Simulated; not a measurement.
# NZnLi, a composed functional: a self-consistent calculation at fixed positions

Program: an electronic-structure code (development build), plane waves with its own PAW datasets. The cell matches entry 1528616 of the Crystallography Open Database, at 1.036 times its volume per atom.

## Input

Lengths are in Å, energies in eV and positions fractional. Keys for the starting density, mixing and convergence are left out.

```yaml
crystal:
  lattice:
    - [0.0, 2.46733, 2.46733]
    - [2.46733, 0.0, 2.46733]
    - [2.46733, 2.46733, 0.0]
  atoms:
    - { symbol: "N", position: [0.0, 0.0, 0.0] }
    - { symbol: Zn, position: [0.75, 0.75, 0.75] }
    - { symbol: Li, position: [0.25, 0.25, 0.25] }
kpoints:
  mp_grid: { grid: [6, 6, 6], shift: [0.0, 0.0, 0.0] }
magnetization:
  spin_polarized: false
scf:
  occupations: { method: gaussian, width: 0.0519 }
  lower_state_search: "off"
hamiltonian:
  pseudopotentials: { kind: paw }
  xc: { exchange: pbe, correlation: pbe }
basis:
  ecutwfc: 420
```

## Result

- Free energy: -3908.4978 eV per cell, -1302.8326 eV per atom (its zero depends on the PAW datasets)
- Energy extrapolated to zero smearing: -3908.4978 eV per cell
- Valence electrons: 20
- k-points at the start of the run: 16
- Spin: not polarised

Electrons near each atom are the smooth valence density's integral over a sphere (radii in Å: N 1.02, Zn 1.40, Li 1.40). The spheres may overlap, only waves up to 11 Å⁻¹ are summed, and the values aren't ionic charges.

| Atom | Electrons |
|---|---|
| N 1 | 4.80 |
| Zn 2 | 11.56 |
| Li 3 | 3.64 |

Long-wave Fourier components of the smooth valence density, as its integral over the cell times exp(-iG·r), in electrons:

| h k l | d, Å | Re | Im |
|---|---|---|---|
| 0 0 1 | 2.849 | 3.33 | 6.35 |
| 0 1 0 | 2.849 | 3.33 | 6.35 |
| 1 0 0 | 2.849 | 3.33 | 6.35 |
| 1 1 1 | 2.849 | 3.33 | -6.35 |
| 0 1 1 | 2.467 | -6.37 | 0.00 |
| 1 0 1 | 2.467 | -6.37 | 0.00 |
| 1 1 0 | 2.467 | -6.37 | 0.00 |
| 0 1 -1 | 1.745 | 8.54 | 0.00 |
| 1 0 -1 | 1.745 | 8.54 | 0.00 |
| 1 1 2 | 1.745 | 8.54 | 0.00 |
| 1 2 1 | 1.745 | 8.54 | 0.00 |
| 1 -1 0 | 1.745 | 8.54 | 0.00 |
| 2 1 1 | 1.745 | 8.54 | 0.00 |
| 0 1 2 | 1.488 | 0.94 | -3.60 |

This state isn't known to be the ground state.
